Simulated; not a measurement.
# La2Pd6, a composed functional: a self-consistent calculation at fixed positions

Program: an electronic-structure code (development build), plane waves with its own PAW datasets. The cell is strained, with displaced atoms. It was generated, and needn't be a real material.

## Input

Lengths are in Å, energies in eV and positions fractional. Keys for the starting density, mixing and convergence are left out.

```yaml
crystal:
  lattice:
    - [4.265113, 0.213343, -4.253163]
    - [0.126143, 3.956338, -0.0872]
    - [4.159012, 0.038943, 4.147063]
  atoms:
    - { symbol: La, position: [0.018168, 0.996195, 0.007136] }
    - { symbol: La, position: [0.506795, 0.002072, 0.488725] }
    - { symbol: Pd, position: [0.242175, 0.520927, 0.740403] }
    - { symbol: Pd, position: [0.751019, 0.512172, 0.247399] }
    - { symbol: Pd, position: [0.004432, 0.998946, 0.508155] }
    - { symbol: Pd, position: [0.493452, 0.011391, 0.011115] }
    - { symbol: Pd, position: [0.241757, 0.483724, 0.258285] }
    - { symbol: Pd, position: [0.760654, 0.480086, 0.74099] }
kpoints:
  mp_grid: { grid: [3, 5, 3], shift: [0.0, 0.0, 0.0] }
magnetization:
  spin_polarized: false
scf:
  occupations: { method: fermi_dirac }
  lower_state_search: "off"
hamiltonian:
  pseudopotentials: { kind: paw }
  xc: { exchange: r2scan, correlation: pbe }
basis:
  ecutwfc: 500
```

## Result

- Free energy: -54445.7227 eV per cell, -6805.7153 eV per atom (its zero depends on the PAW datasets)
- Energy extrapolated to zero smearing: -54445.6895 eV per cell
- Valence electrons: 130
- k-points at the start of the run: 23
- Spin: not polarised

Electrons near each atom are the smooth valence density's integral over a sphere (radii in Å: La 1.40, Pd 1.40). The spheres may overlap, only waves up to 11 Å⁻¹ are summed, and the values aren't ionic charges.

| Atom | Electrons |
|---|---|
| La 1 | 8.50 |
| La 2 | 8.49 |
| Pd 3 | 17.46 |
| Pd 4 | 17.44 |
| Pd 5 | 17.47 |
| Pd 6 | 17.39 |
| Pd 7 | 17.50 |
| Pd 8 | 17.41 |

Long-wave Fourier components of the smooth valence density, as its integral over the cell times exp(-iG·r), in electrons:

| h k l | d, Å | Re | Im |
|---|---|---|---|
| 1 0 0 | 6.011 | 2.75 | -1.69 |
| 0 0 1 | 5.873 | -2.43 | -1.26 |
| 1 0 1 | 4.205 | -16.2 | 2.57 |
| 1 0 -1 | 4.196 | -16.3 | -2.89 |
| 0 1 0 | 3.948 | -15.8 | -1.11 |
| 1 1 0 | 3.417 | -1.22 | -0.20 |
| 0 1 1 | 3.297 | 1.38 | -1.39 |
| 0 1 -1 | 3.256 | 2.30 | -0.07 |
| 1 -1 0 | 3.194 | -3.02 | -2.26 |
| 2 0 0 | 3.005 | -15.3 | -1.59 |
| 1 1 1 | 2.970 | -15.4 | 5.10 |
| 1 1 -1 | 2.937 | -15.2 | -6.65 |
| 0 0 2 | 2.936 | -15.3 | -4.44 |
| 1 -1 -1 | 2.818 | -14.6 | 1.77 |

This state isn't known to be the ground state.
